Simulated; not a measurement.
# Mn4Pu2, HSE06: a self-consistent calculation at fixed positions

Program: an electronic-structure code (development build), plane waves with its own PAW datasets. The cell matches entry 1522811 of the Crystallography Open Database, at 1.045 times its volume per atom.

## Input

Lengths are in Å, energies in eV and positions fractional. Keys for the starting density, mixing and convergence are left out.

```yaml
crystal:
  lattice:
    - [0.0, 3.69898816, 3.69898816]
    - [3.69898816, 0.0, 3.69898816]
    - [3.69898816, 3.69898816, 0.0]
  atoms:
    - { symbol: Mn, position: [0.625, 0.625, 0.625], spin: 4.5 }
    - { symbol: Mn, position: [0.125, 0.625, 0.625], spin: 4.5 }
    - { symbol: Mn, position: [0.625, 0.625, 0.125], spin: 4.5 }
    - { symbol: Mn, position: [0.625, 0.125, 0.625], spin: 4.5 }
    - { symbol: Pu, position: [0.0, 0.0, 0.0], spin: 5.0 }
    - { symbol: Pu, position: [0.25, 0.25, 0.25], spin: 5.0 }
kpoints:
  mp_grid: { grid: [4, 4, 4], shift: [0, 0, 0] }
magnetization:
  spin_polarized: true
scf:
  occupations: { method: fermi_dirac }
hamiltonian:
  pseudopotentials: { kind: paw }
  xc: hse06
basis:
  ecutwfc: 420
```

## Result

- Free energy: -45730.5440 eV per cell, -7621.7573 eV per atom (its zero depends on the PAW datasets)
- Energy extrapolated to zero smearing: -45730.4964 eV per cell
- Valence electrons: 92
- k-points at the start of the run: 8
- Spin: collinear
- Total spin moment of the cell: about 4.2 μB

Electrons near each atom are the smooth valence density's integral over a sphere (radii in Å: Mn 1.40, Pu 1.40). The spheres may overlap, only waves up to 11 Å⁻¹ are summed, and the values aren't ionic charges. The spin moments are the program's own, from other spheres that don't overlap.

| Atom | Electrons | Spin moment, μB |
|---|---|---|
| Mn 1 | 14.54 | -3.75 |
| Mn 2 | 14.55 | -3.75 |
| Mn 3 | 14.55 | 3.84 |
| Mn 4 | 14.54 | -3.75 |
| Pu 5 | 13.49 | 5.14 |
| Pu 6 | 13.49 | 5.14 |

Long-wave Fourier components of the smooth valence density, as the integral over the cell of the density times exp(-iG·r), in electrons:

| h k l | d, Å | Re | Im |
|---|---|---|---|
| 0 1 0 | 4.271 | -6.73 | 6.73 |
| 1 0 0 | 4.271 | -6.73 | 6.73 |
| 0 0 1 | 4.271 | -6.79 | 6.79 |
| 1 1 1 | 4.271 | -6.73 | -6.73 |
| 0 1 1 | 3.699 | -0.02 | -0.05 |
| 1 0 1 | 3.699 | 0.00 | -0.04 |
| 1 1 0 | 3.699 | 0.02 | 0.05 |
| 1 -1 0 | 2.616 | 12.2 | -0.01 |
| 0 1 -1 | 2.616 | 12.1 | 0.01 |
| 1 0 -1 | 2.616 | 12.1 | 0.00 |
| 1 1 2 | 2.616 | 12.1 | 0.01 |
| 1 2 1 | 2.616 | 12.2 | 0.02 |
| 2 1 1 | 2.616 | 12.2 | 0.01 |
| 0 2 1 | 2.231 | 16.1 | 16.2 |

This state isn't known to be the ground state. An open f shell has many self-consistent states, and a run often ends in a higher one.
